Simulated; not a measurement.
# Os2B4, PBE: a self-consistent calculation at fixed positions

Program: an electronic-structure code (development build), plane waves with its own PAW datasets. The cell is disordered. It was generated, and needn't be a real material.

## Input

Lengths are in Å, energies in eV and positions fractional. Keys for the starting density, mixing and convergence are left out.

```yaml
crystal:
  lattice:
    - [3.321572, 0.364351, -0.659126]
    - [0.479628, 3.978104, 0.02151]
    - [-0.125723, 0.071598, 4.603248]
  atoms:
    - { symbol: Os, position: [0.555634, 0.59991, 0.75531] }
    - { symbol: Os, position: [0.213663, 0.148268, 0.949364] }
    - { symbol: B, position: [0.446122, 0.679037, 0.25911] }
    - { symbol: B, position: [0.012728, 0.579061, 0.400568] }
    - { symbol: B, position: [0.776899, 0.234354, 0.244954] }
    - { symbol: B, position: [0.643082, 0.085104, 0.579306] }
kpoints:
  mp_grid: { grid: [6, 5, 4], shift: [0.0, 0.5, 0.0] }
magnetization:
  spin_polarized: false
scf:
  occupations: { method: fermi_dirac }
  lower_state_search: "off"
hamiltonian:
  pseudopotentials: { kind: paw }
  xc: pbe
basis:
  ecutwfc: 420
```

## Result

- Free energy: -23388.1255 eV per cell, -3898.0209 eV per atom (its zero depends on the PAW datasets)
- Energy extrapolated to zero smearing: -23388.0704 eV per cell
- Valence electrons: 44
- k-points at the start of the run: 62
- Spin: not polarised

Electrons near each atom are the smooth valence density's integral over a sphere (radii in Å: Os 1.40, B 1.15). The spheres may overlap, only waves up to 11 Å⁻¹ are summed, and the values aren't ionic charges.

| Atom | Electrons |
|---|---|
| Os 1 | 15.34 |
| Os 2 | 15.25 |
| B 3 | 3.13 |
| B 4 | 2.97 |
| B 5 | 3.18 |
| B 6 | 2.96 |

Long-wave Fourier components of the smooth valence density, as the integral over the cell of the density times exp(-iG·r), in electrons:

| h k l | d, Å | Re | Im |
|---|---|---|---|
| 0 0 1 | 4.484 | 8.42 | 11.6 |
| 0 1 0 | 3.898 | -2.99 | -2.69 |
| 1 0 0 | 3.233 | -7.55 | -4.15 |
| 0 1 1 | 3.048 | 2.44 | -10.9 |
| 1 0 -1 | 2.963 | 1.41 | -1.05 |
| 0 1 -1 | 2.845 | 7.04 | -2.57 |
| 1 1 0 | 2.831 | 0.27 | -12.7 |
| 1 1 -1 | 2.574 | -10.9 | -8.35 |
| 1 0 1 | 2.378 | 1.06 | -12.8 |
| 1 1 1 | 2.247 | 2.70 | -4.31 |
| 1 -1 0 | 2.246 | 9.61 | 0.16 |
| 0 0 2 | 2.242 | -2.14 | 4.14 |
| 1 -1 -1 | 2.190 | 6.69 | -10.4 |
| 1 0 -2 | 2.077 | 3.06 | -7.43 |

This state isn't known to be the ground state.
